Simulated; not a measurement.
# RhF3, PBE +U with spin-orbit coupling: a self-consistent calculation at fixed positions

Program: an electronic-structure code (development build), plane waves with its own PAW datasets. The cell is a known structure type with other elements put in, at an estimated volume. It was generated, and needn't be a real material.

## Input

Lengths are in Å, energies in eV and positions fractional. Keys for the starting density, mixing and convergence are left out.

```yaml
crystal:
  lattice:
    - [3.87949541, 0.0, 0.0]
    - [0.0, 3.87949541, 0.0]
    - [0.0, 0.0, 3.87949541]
  atoms:
    - { symbol: Rh, position: [0.0, 0.0, 0.0] }
    - { symbol: F, position: [0.5, 0.0, 0.0] }
    - { symbol: F, position: [0.0, 0.5, 0.0] }
    - { symbol: F, position: [0.0, 0.0, 0.5] }
kpoints:
  mp_grid: { grid: [5, 5, 5], shift: [0.0, 0.0, 0.0] }
magnetization:
  noncollinear: true
  spin_orbit: true
scf:
  occupations: { method: fermi_dirac }
hamiltonian:
  pseudopotentials: { kind: paw_fr }
  xc: pbe
  hubbard:
    projectors: all-electron-ortho-atomic
    sites: [{ species: Rh, l: d, u_eff: 3.28 }]
basis:
  ecutwfc: 420
```

## Result

- Free energy: -8825.1061 eV per cell, -2206.2765 eV per atom (its zero depends on the PAW datasets)
- Energy extrapolated to zero smearing: -8825.1016 eV per cell
- Valence electrons: 38
- k-points at the start of the run: 10
- Spin: spinor wavefunctions, with every site's spin moment under 0.01 μB

Electrons near each atom are the smooth valence density's integral over a sphere (radii in Å: Rh 1.40, F 0.96). The spheres may overlap, only waves up to 11 Å⁻¹ are summed, and the values aren't ionic charges.

| Atom | Electrons |
|---|---|
| Rh 1 | 16.75 |
| F 2 | 6.78 |
| F 3 | 6.78 |
| F 4 | 6.78 |

Eigenvalues of the Hubbard occupation matrices (spin and orbital together):

- Rh 1 4d: 0.29 0.29 0.29 0.29 0.99 0.99 0.99 0.99 0.99 0.99

Long-wave Fourier components of the smooth valence density, as the integral over the cell of the density times exp(-iG·r), in electrons:

| h k l | d, Å | Re | Im |
|---|---|---|---|
| 0 0 1 | 3.880 | 18.4 | 0.00 |
| 0 1 0 | 3.880 | 18.4 | 0.00 |
| 1 0 0 | 3.880 | 18.4 | 0.00 |
| 0 1 1 | 2.743 | 4.49 | 0.00 |
| 0 1 -1 | 2.743 | 4.49 | 0.00 |
| 1 0 1 | 2.743 | 4.49 | 0.00 |
| 1 0 -1 | 2.743 | 4.49 | 0.00 |
| 1 1 0 | 2.743 | 4.49 | 0.00 |
| 1 -1 0 | 2.743 | 4.49 | 0.00 |
| 1 1 1 | 2.240 | -5.46 | 0.00 |
| 1 1 -1 | 2.240 | -5.46 | 0.00 |
| 1 -1 1 | 2.240 | -5.46 | 0.00 |
| 1 -1 -1 | 2.240 | -5.46 | 0.00 |
| 0 0 2 | 1.940 | 17.9 | 0.00 |

This state isn't known to be the ground state.
